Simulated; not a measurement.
# O8S2Ni2, r2SCAN: a self-consistent calculation at fixed positions

Program: an electronic-structure code (development build), plane waves with its own PAW datasets. The cell is strained, with displaced atoms. It was generated, and needn't be a real material.

## Input

Lengths are in Å, energies in eV and positions fractional. Keys for the starting density, mixing and convergence are left out.

```yaml
crystal:
  lattice:
    - [2.492199, 3.790067, -0.013074]
    - [2.459177, -3.76836, 0.006334]
    - [0.008287, 0.015686, -6.154733]
  atoms:
    - { symbol: O, position: [0.295969, 0.7622, 0.939928] }
    - { symbol: O, position: [0.784533, 0.273377, 0.455317] }
    - { symbol: O, position: [0.739168, 0.231011, 0.059553] }
    - { symbol: O, position: [0.239144, 0.743204, 0.57188] }
    - { symbol: S, position: [0.351007, 0.665924, 0.7508] }
    - { symbol: S, position: [0.679793, 0.390383, 0.261263] }
    - { symbol: Ni, position: [0.955915, 0.969861, 0.974552] }
    - { symbol: Ni, position: [0.991866, 0.014569, 0.532326] }
    - { symbol: O, position: [0.693603, 0.786228, 0.738253] }
    - { symbol: O, position: [0.26113, 0.213641, 0.214427] }
    - { symbol: O, position: [0.80014, 0.773004, 0.260582] }
    - { symbol: O, position: [0.21598, 0.268882, 0.760429] }
kpoints:
  mp_grid: { grid: [4, 4, 3], shift: [0.5, 0.5, 0.0] }
magnetization:
  spin_polarized: false
scf:
  occupations: { method: fermi_dirac }
  lower_state_search: "off"
hamiltonian:
  pseudopotentials: { kind: paw }
  xc: r2scan
basis:
  ecutwfc: 500
```

## Result

- Free energy: -18038.2577 eV per cell, -1503.1881 eV per atom (its zero depends on the PAW datasets)
- Energy extrapolated to zero smearing: -18038.1486 eV per cell
- Valence electrons: 96
- k-points at the start of the run: 24
- Spin: not polarised

Electrons near each atom are the smooth valence density's integral over a sphere (radii in Å: O 0.95, S 1.32, Ni 1.38). The spheres may overlap, only waves up to 11 Å⁻¹ are summed, and the values aren't ionic charges.

| Atom | Electrons |
|---|---|
| O 1 | 6.28 |
| O 2 | 6.02 |
| O 3 | 5.96 |
| O 4 | 6.26 |
| S 5 | 11.77 |
| S 6 | 8.63 |
| Ni 7 | 18.40 |
| Ni 8 | 18.62 |
| O 9 | 6.20 |
| O 10 | 5.66 |
| O 11 | 5.86 |
| O 12 | 5.91 |

Long-wave Fourier components of the smooth valence density, as its integral over the cell times exp(-iG·r), in electrons:

| h k l | d, Å | Re | Im |
|---|---|---|---|
| 0 0 1 | 6.155 | 0.71 | 6.98 |
| 1 0 0 | 4.158 | 26.3 | 4.75 |
| 0 1 0 | 4.125 | 28.1 | 2.24 |
| 1 -1 0 | 3.779 | 25.9 | 6.83 |
| 1 0 1 | 3.454 | 7.60 | 3.22 |
| 1 0 -1 | 3.438 | -14.0 | -1.36 |
| 0 1 -1 | 3.428 | 12.8 | -2.31 |
| 0 1 1 | 3.426 | -9.11 | 6.93 |
| 1 -1 1 | 3.228 | -10.6 | 3.31 |
| 1 -1 -1 | 3.213 | 12.5 | -3.21 |
| 0 0 2 | 3.077 | 16.6 | -3.29 |
| 1 0 2 | 2.480 | 21.5 | 3.57 |
| 1 1 0 | 2.476 | 25.9 | 2.78 |
| 1 0 -2 | 2.468 | 25.3 | 5.54 |

This state isn't known to be the ground state.
